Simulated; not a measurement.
# TlBr, PBE with spin-orbit coupling: a self-consistent calculation at fixed positions

Program: an electronic-structure code (development build), plane waves with its own PAW datasets. The cell matches entry 9008825 of the Crystallography Open Database, at 0.972 times its volume per atom.

## Input

Lengths are in Å, energies in eV and positions fractional. Keys for the starting density, mixing and convergence are left out.

```yaml
crystal:
  lattice:
    - [3.94232, 0.0, 0.0]
    - [0.0, 3.94232, 0.0]
    - [0.0, 0.0, 3.94232]
  atoms:
    - { symbol: Tl, position: [0.0, 0.0, 0.0] }
    - { symbol: Br, position: [0.5, 0.5, 0.5] }
kpoints:
  mp_grid: { grid: [5, 5, 5], shift: [0.5, 0.5, 0.5] }
magnetization:
  noncollinear: true
  spin_orbit: true
scf:
  occupations: { method: fermi_dirac }
hamiltonian:
  pseudopotentials: { kind: paw_fr }
  xc: pbe
basis:
  ecutwfc: 420
```

## Result

- Free energy: -14265.0060 eV per cell, -7132.5030 eV per atom (its zero depends on the PAW datasets)
- Energy extrapolated to zero smearing: -14265.0059 eV per cell
- Valence electrons: 20
- k-points at the start of the run: 10
- Spin: spinor wavefunctions, with every site's spin moment under 0.01 μB

Electrons near each atom are the smooth valence density's integral over a sphere (radii in Å: Tl 1.40, Br 1.40). The spheres may overlap, only waves up to 11 Å⁻¹ are summed, and the values aren't ionic charges.

| Atom | Electrons |
|---|---|
| Tl 1 | 11.13 |
| Br 2 | 6.03 |

Long-wave Fourier components of the smooth valence density, as its integral over the cell times exp(-iG·r), in electrons:

| h k l | d, Å | Re | Im |
|---|---|---|---|
| 0 0 1 | 3.942 | 4.46 | 0.00 |
| 0 1 0 | 3.942 | 4.46 | 0.00 |
| 1 0 0 | 3.942 | 4.46 | 0.00 |
| 0 1 1 | 2.788 | 8.84 | 0.00 |
| 0 1 -1 | 2.788 | 8.84 | 0.00 |
| 1 0 1 | 2.788 | 8.84 | 0.00 |
| 1 0 -1 | 2.788 | 8.84 | 0.00 |
| 1 1 0 | 2.788 | 8.84 | 0.00 |
| 1 -1 0 | 2.788 | 8.84 | 0.00 |
| 1 1 1 | 2.276 | 3.51 | 0.00 |
| 1 1 -1 | 2.276 | 3.51 | 0.00 |
| 1 -1 1 | 2.276 | 3.51 | 0.00 |
| 1 -1 -1 | 2.276 | 3.51 | 0.00 |
| 0 0 2 | 1.971 | 4.39 | 0.00 |

This state isn't known to be the ground state.
